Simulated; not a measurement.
# O2TeSm2, PBE: a self-consistent calculation at fixed positions

Program: an electronic-structure code (development build), plane waves with its own PAW datasets. The cell is a known structure type with other elements put in, then strained and with its atoms displaced. It was generated, and needn't be a real material.

## Input

Lengths are in Å, energies in eV and positions fractional. Keys for the starting density, mixing and convergence are left out.

```yaml
crystal:
  lattice:
    - [-0.011799, 3.894779, -0.011217]
    - [3.974786, -0.011799, 0.081344]
    - [1.852846, 1.959229, -6.290182]
  atoms:
    - { symbol: O, position: [0.250074, 0.750544, 0.480874] }
    - { symbol: O, position: [0.753334, 0.24602, 0.508692] }
    - { symbol: Te, position: [0.020885, 0.001318, 0.008845] }
    - { symbol: Sm, position: [0.31422, 0.336619, 0.320374] }
    - { symbol: Sm, position: [0.653096, 0.653252, 0.682143] }
kpoints:
  mp_grid: { grid: [5, 5, 3], shift: [0.5, 0.0, 0.5] }
magnetization:
  spin_polarized: false
scf:
  occupations: { method: fermi_dirac }
  lower_state_search: "off"
hamiltonian:
  pseudopotentials: { kind: paw }
  xc: pbe
basis:
  ecutwfc: 420
```

## Result

- Free energy: -24603.7981 eV per cell, -4920.7596 eV per atom (its zero depends on the PAW datasets)
- Energy extrapolated to zero smearing: -24603.0794 eV per cell
- Valence electrons: 60
- k-points at the start of the run: 38
- Spin: not polarised

Electrons near each atom are the smooth valence density's integral over a sphere (radii in Å: O 0.95, Te 1.40, Sm 1.40). The spheres may overlap, only waves up to 11 Å⁻¹ are summed, and the values aren't ionic charges.

| Atom | Electrons |
|---|---|
| O 1 | 5.72 |
| O 2 | 5.73 |
| Te 3 | 14.18 |
| Sm 4 | 13.89 |
| Sm 5 | 13.80 |

Long-wave Fourier components of the smooth valence density, as its integral over the cell times exp(-iG·r), in electrons:

| h k l | d, Å | Re | Im |
|---|---|---|---|
| 0 0 1 | 6.321 | -8.72 | -1.07 |
| 0 1 0 | 3.835 | 0.00 | -0.47 |
| 0 1 1 | 3.746 | 0.85 | -0.95 |
| 1 0 1 | 3.728 | -2.21 | -3.27 |
| 1 0 0 | 3.716 | 1.15 | -2.52 |
| 0 0 2 | 3.161 | 7.19 | -0.30 |
| 0 1 -1 | 2.951 | 25.3 | 1.12 |
| 1 0 2 | 2.868 | 26.6 | -0.68 |
| 1 0 -1 | 2.852 | 26.0 | 1.09 |
| 0 1 2 | 2.833 | 23.7 | -0.90 |
| 1 -1 0 | 2.789 | 16.1 | 0.25 |
| 1 1 1 | 2.773 | 15.8 | 0.05 |
| 1 -1 1 | 2.583 | 10.8 | -1.67 |
| 1 1 0 | 2.563 | 9.20 | -2.04 |

This state isn't known to be the ground state.
